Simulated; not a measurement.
# Pr2Pt4, a composed functional: a self-consistent calculation at fixed positions

Program: an electronic-structure code (development build), plane waves with its own PAW datasets. The cell is a slab in vacuum. It was generated, and needn't be a real material.

## Input

Lengths are in Å, energies in eV and positions fractional. Keys for the starting density, mixing and convergence are left out.

```yaml
crystal:
  lattice:
    - [5.345761, 0.0, 0.0]
    - [-0.07749, 5.307059, 0.0]
    - [0.0, 0.0, 19.86597033]
  atoms:
    - { symbol: Pr, position: [0.545579, 0.570423, 0.57213265], spin: 2.0 }
    - { symbol: Pr, position: [0.051753, 0.524384, 0.47894245], spin: 2.0 }
    - { symbol: Pt, position: [0.578591, 0.802846, 0.43440528] }
    - { symbol: Pt, position: [0.30437, 0.096024, 0.51918682] }
    - { symbol: Pt, position: [0.580253, 0.303058, 0.42786735] }
    - { symbol: Pt, position: [0.800727, 0.053641, 0.51941505] }
kpoints:
  mp_grid: { grid: [4, 4, 1], shift: [0.0, 0.5, 0.0] }
magnetization:
  spin_polarized: true
scf:
  occupations: { method: fermi_dirac, width: 0.0724 }
hamiltonian:
  pseudopotentials: { kind: paw }
  xc: { exchange: { rpw86: 0.51, pbe: 0.49 }, correlation: pbesol }
efield:
  axis: 3
  dipole_correction: true
  amplitude: -0.059
basis:
  ecutwfc: 420
```

## Result

- Free energy: -64266.4086 eV per cell, -10711.0681 eV per atom (its zero depends on the PAW datasets)
- Energy extrapolated to zero smearing: -64266.2999 eV per cell
- Valence electrons: 98
- k-points at the start of the run: 8
- Spin: collinear
- Total spin moment of the cell: about 4.5 μB

Electrons near each atom are the smooth valence density's integral over a sphere (radii in Å: Pr 1.40, Pt 1.40). The spheres may overlap, only waves up to 11 Å⁻¹ are summed, and the values aren't ionic charges. The spin moments are the program's own, from other spheres that don't overlap.

| Atom | Electrons | Spin moment, μB |
|---|---|---|
| Pr 1 | 10.50 | 2.36 |
| Pr 2 | 10.54 | 2.08 |
| Pt 3 | 17.07 | -0.08 |
| Pt 4 | 17.09 | -0.08 |
| Pt 5 | 17.06 | -0.08 |
| Pt 6 | 17.18 | -0.09 |

Long-wave Fourier components of the smooth valence density, as its integral over the cell times exp(-iG·r), in electrons:

| h k l | d, Å | Re | Im |
|---|---|---|---|
| 0 0 1 | 19.866 | -91.6 | -6.78 |
| 0 0 2 | 9.933 | 74.3 | 11.6 |
| 0 0 3 | 6.622 | -50.9 | -13.0 |
| 1 0 0 | 5.345 | -27.0 | 14.3 |
| 0 1 0 | 5.307 | 9.00 | -8.24 |
| 1 0 1 | 5.162 | 28.0 | -6.48 |
| 1 0 -1 | 5.162 | 19.0 | -18.7 |
| 0 1 1 | 5.127 | -10.1 | 9.34 |
| 0 1 -1 | 5.127 | -9.42 | 7.09 |
| 0 0 4 | 4.966 | 27.4 | 10.7 |
| 1 0 2 | 4.707 | -21.9 | -2.72 |
| 1 0 -2 | 4.707 | -6.15 | 18.6 |
| 0 1 2 | 4.681 | 11.8 | -10.8 |
| 0 1 -2 | 4.681 | 11.6 | -5.47 |

This state isn't known to be the ground state. An open f shell has many self-consistent states, and a run often ends in a higher one.
